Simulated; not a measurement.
# LuZnCaZrO3, PBE with spin-orbit coupling: a self-consistent calculation at fixed positions

Program: an electronic-structure code (development build), plane waves with its own PAW datasets. The cell is a stack of two films. It was generated, and needn't be a real material.

## Input

Lengths are in Å, energies in eV and positions fractional. Keys for the starting density, mixing and convergence are left out.

```yaml
crystal:
  lattice:
    - [4.462936, -0.05116, -0.06078]
    - [-0.042873, 3.737147, 0.005706]
    - [-0.091526, 0.010253, 6.722492]
  atoms:
    - { symbol: Lu, position: [0.406617, 0.778643, 0.198715] }
    - { symbol: Zn, position: [0.924249, 0.242392, 0.194442] }
    - { symbol: Ca, position: [0.939642, 0.81904, 0.537464] }
    - { symbol: Zr, position: [0.426251, 0.272203, 0.802765] }
    - { symbol: O, position: [0.432507, 0.271235, 0.512598] }
    - { symbol: O, position: [0.9226, 0.316347, 0.80773] }
    - { symbol: O, position: [0.421864, 0.766803, 0.817535] }
kpoints:
  mp_grid: { grid: [4, 5, 3], shift: [0.5, 0.5, 0.5] }
magnetization:
  noncollinear: true
  spin_orbit: true
scf:
  occupations: { method: methfessel_paxton, width: 0.2604 }
hamiltonian:
  pseudopotentials: { kind: paw_fr }
  xc: pbe
basis:
  ecutwfc: 420
```

## Result

- Free energy: -25777.0730 eV per cell, -3682.4390 eV per atom (its zero depends on the PAW datasets)
- Energy extrapolated to zero smearing: -25777.0718 eV per cell
- Valence electrons: 77
- k-points at the start of the run: 30
- Spin: spinor wavefunctions, with every site's spin moment under 0.01 μB

Electrons near each atom are the smooth valence density's integral over a sphere (radii in Å: Lu 1.40, Zn 1.40, Ca 1.40, Zr 1.40, O 0.95). The spheres may overlap, only waves up to 11 Å⁻¹ are summed, and the values aren't ionic charges.

| Atom | Electrons |
|---|---|
| Lu 1 | 22.83 |
| Zn 2 | 11.32 |
| Ca 3 | 8.47 |
| Zr 4 | 11.00 |
| O 5 | 5.64 |
| O 6 | 5.62 |
| O 7 | 5.93 |

Long-wave Fourier components of the smooth valence density, as its integral over the cell times exp(-iG·r), in electrons:

| h k l | d, Å | Re | Im |
|---|---|---|---|
| 0 0 1 | 6.721 | 4.72 | -9.47 |
| 1 0 0 | 4.461 | -13.6 | -9.93 |
| 1 0 -1 | 3.764 | -2.66 | -5.69 |
| 0 1 0 | 3.736 | 3.43 | 3.37 |
| 1 0 1 | 3.671 | -9.29 | -1.09 |
| 0 0 2 | 3.360 | -23.6 | -9.46 |
| 0 1 1 | 3.269 | 11.9 | -4.82 |
| 0 1 -1 | 3.262 | -14.8 | 5.44 |
| 1 -1 0 | 2.897 | -11.3 | 13.6 |
| 1 1 0 | 2.833 | 9.76 | -15.7 |
| 1 0 -2 | 2.720 | 9.98 | 7.07 |
| 1 -1 -1 | 2.680 | -28.6 | 1.83 |
| 1 0 2 | 2.650 | 7.96 | 4.89 |
| 1 -1 1 | 2.642 | 5.51 | 25.7 |

This state isn't known to be the ground state.
